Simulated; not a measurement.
# Pb2S2, PBE0: a self-consistent calculation at fixed positions

Program: an electronic-structure code (development build), plane waves with its own PAW datasets. The cell is strained, with displaced atoms. It was generated, and needn't be a real material.

## Input

Lengths are in Å, energies in eV and positions fractional. Keys for the starting density, mixing and convergence are left out.

```yaml
crystal:
  lattice:
    - [-2.892265, 0.021701, 2.893925]
    - [2.877156, 0.030507, 2.878817]
    - [0.008806, 5.737901, 0.052207]
  atoms:
    - { symbol: Pb, position: [0.014606, 0.994552, 0.986553] }
    - { symbol: Pb, position: [0.488276, 0.443246, 0.475424] }
    - { symbol: S, position: [0.99208, 0.996856, 0.497993] }
    - { symbol: S, position: [0.528905, 0.513349, 0.991719] }
kpoints:
  mp_grid: { grid: [3, 3, 2], shift: [0, 0, 0] }
magnetization:
  spin_polarized: false
scf:
  occupations: { method: gaussian, width: 0.1407 }
hamiltonian:
  pseudopotentials: { kind: paw }
  xc: pbe0
basis:
  ecutwfc: 420
```

## Result

The hybrid ran on the mesh above. Its free energy and density were then corrected to a 5×5×3 mesh, by adding the change that a PBE run showed between the two meshes.

- Free energy: -25621.4493 eV per cell, -6405.3623 eV per atom (its zero depends on the PAW datasets)
- Valence electrons: 40
- k-points at the start of the run: 10
- Spin: not polarised

Electrons near each atom are the smooth valence density's integral over a sphere (radii in Å: Pb 1.40, S 1.32). The spheres may overlap, only waves up to 11 Å⁻¹ are summed, and the values aren't ionic charges.

| Atom | Electrons |
|---|---|
| Pb 1 | 11.91 |
| Pb 2 | 11.93 |
| S 3 | 5.36 |
| S 4 | 5.34 |

Long-wave Fourier components of the smooth valence density, as its integral over the cell times exp(-iG·r), in electrons:

| h k l | d, Å | Re | Im |
|---|---|---|---|
| 0 0 1 | 5.737 | 0.08 | -0.59 |
| 1 0 0 | 4.091 | 0.04 | -0.68 |
| 0 1 0 | 4.070 | 0.59 | -2.60 |
| 1 0 1 | 3.348 | 10.0 | 2.00 |
| 0 1 1 | 3.343 | 9.13 | 4.99 |
| 1 0 -1 | 3.314 | 10.1 | -1.49 |
| 0 1 -1 | 3.296 | 10.0 | 1.61 |
| 1 1 0 | 2.886 | 18.6 | 2.03 |
| 1 -1 0 | 2.885 | 19.0 | -3.04 |
| 0 0 2 | 2.869 | 18.7 | 3.64 |
| 1 1 1 | 2.597 | 0.99 | -3.91 |
| 1 -1 -1 | 2.580 | 0.42 | 1.02 |
| 1 -1 1 | 2.574 | 0.04 | 0.34 |
| 1 1 -1 | 2.560 | 0.08 | -3.26 |

This state isn't known to be the ground state.
